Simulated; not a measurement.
# Nb2Ga6, a composed functional +U: a self-consistent calculation at fixed positions

Program: an electronic-structure code (development build), plane waves with its own PAW datasets. The cell is a known structure type with other elements put in, at an estimated volume. It was generated, and needn't be a real material.

## Input

Lengths are in Å, energies in eV and positions fractional. Keys for the starting density, mixing and convergence are left out.

```yaml
crystal:
  lattice:
    - [3.293428, 0.0, 0.0]
    - [1.646714, -4.700078, 0.0]
    - [0.0, 0.0, -8.673604]
  atoms:
    - { symbol: Nb, position: [0.2357, 0.5286, 0.636] }
    - { symbol: Nb, position: [0.7643, 0.4714, 0.136] }
    - { symbol: Ga, position: [0.636, 0.728, 0.419] }
    - { symbol: Ga, position: [0.364, 0.272, 0.919] }
    - { symbol: Ga, position: [0.9507, 0.0986, 0.642] }
    - { symbol: Ga, position: [0.0493, 0.9014, 0.142] }
    - { symbol: Ga, position: [0.6329, 0.7342, 0.841] }
    - { symbol: Ga, position: [0.3671, 0.2658, 0.341] }
kpoints:
  mp_grid: { grid: [6, 4, 2], shift: [0.0, 0.5, 0.5] }
magnetization:
  spin_polarized: false
scf:
  occupations: { method: fermi_dirac }
  lower_state_search: "off"
hamiltonian:
  pseudopotentials: { kind: paw }
  xc: { exchange: { rpbe: 0.35, slater: 0.65 }, correlation: pbesol }
  hubbard:
    projectors: all-electron-ortho-atomic
    sites: [{ species: Nb, l: d, u_eff: 2.4 }]
basis:
  ecutwfc: 420
```

## Result

- Free energy: -31230.3654 eV per cell, -3903.7957 eV per atom (its zero depends on the PAW datasets)
- Energy extrapolated to zero smearing: -31230.2844 eV per cell
- Valence electrons: 104
- k-points at the start of the run: 12
- Spin: not polarised

Electrons near each atom are the smooth valence density's integral over a sphere (radii in Å: Nb 1.40, Ga 1.40). The spheres may overlap, only waves up to 11 Å⁻¹ are summed, and the values aren't ionic charges.

| Atom | Electrons |
|---|---|
| Nb 1 | 11.60 |
| Nb 2 | 11.60 |
| Ga 3 | 12.18 |
| Ga 4 | 12.18 |
| Ga 5 | 12.14 |
| Ga 6 | 12.14 |
| Ga 7 | 12.19 |
| Ga 8 | 12.19 |

Eigenvalues of the Hubbard occupation matrices (for one spin):

- Nb 1 4d: 0.40 0.42 0.44 0.49 0.58
- Nb 2 4d: 0.40 0.42 0.44 0.49 0.58

Long-wave Fourier components of the smooth valence density, as its integral over the cell times exp(-iG·r), in electrons:

| h k l | d, Å | Re | Im |
|---|---|---|---|
| 0 1 0 | 4.700 | -6.61 | 0.00 |
| 0 0 2 | 4.337 | -4.75 | -1.81 |
| 0 1 1 | 4.132 | -0.43 | -1.36 |
| 0 1 -1 | 4.132 | 0.43 | -1.36 |
| 0 1 2 | 3.187 | -1.82 | -4.70 |
| 0 1 -2 | 3.187 | -1.82 | 4.70 |
| 1 0 0 | 3.108 | -5.65 | 0.00 |
| 1 1 0 | 3.108 | -5.65 | 0.00 |
| 1 0 1 | 2.926 | 1.07 | 0.55 |
| 1 0 -1 | 2.926 | -1.07 | 0.55 |
| 1 1 1 | 2.926 | -1.06 | -0.55 |
| 1 1 -1 | 2.926 | 1.06 | -0.55 |
| 1 0 2 | 2.526 | -4.52 | -35.3 |
| 1 0 -2 | 2.526 | -4.52 | 35.3 |

This state isn't known to be the ground state.
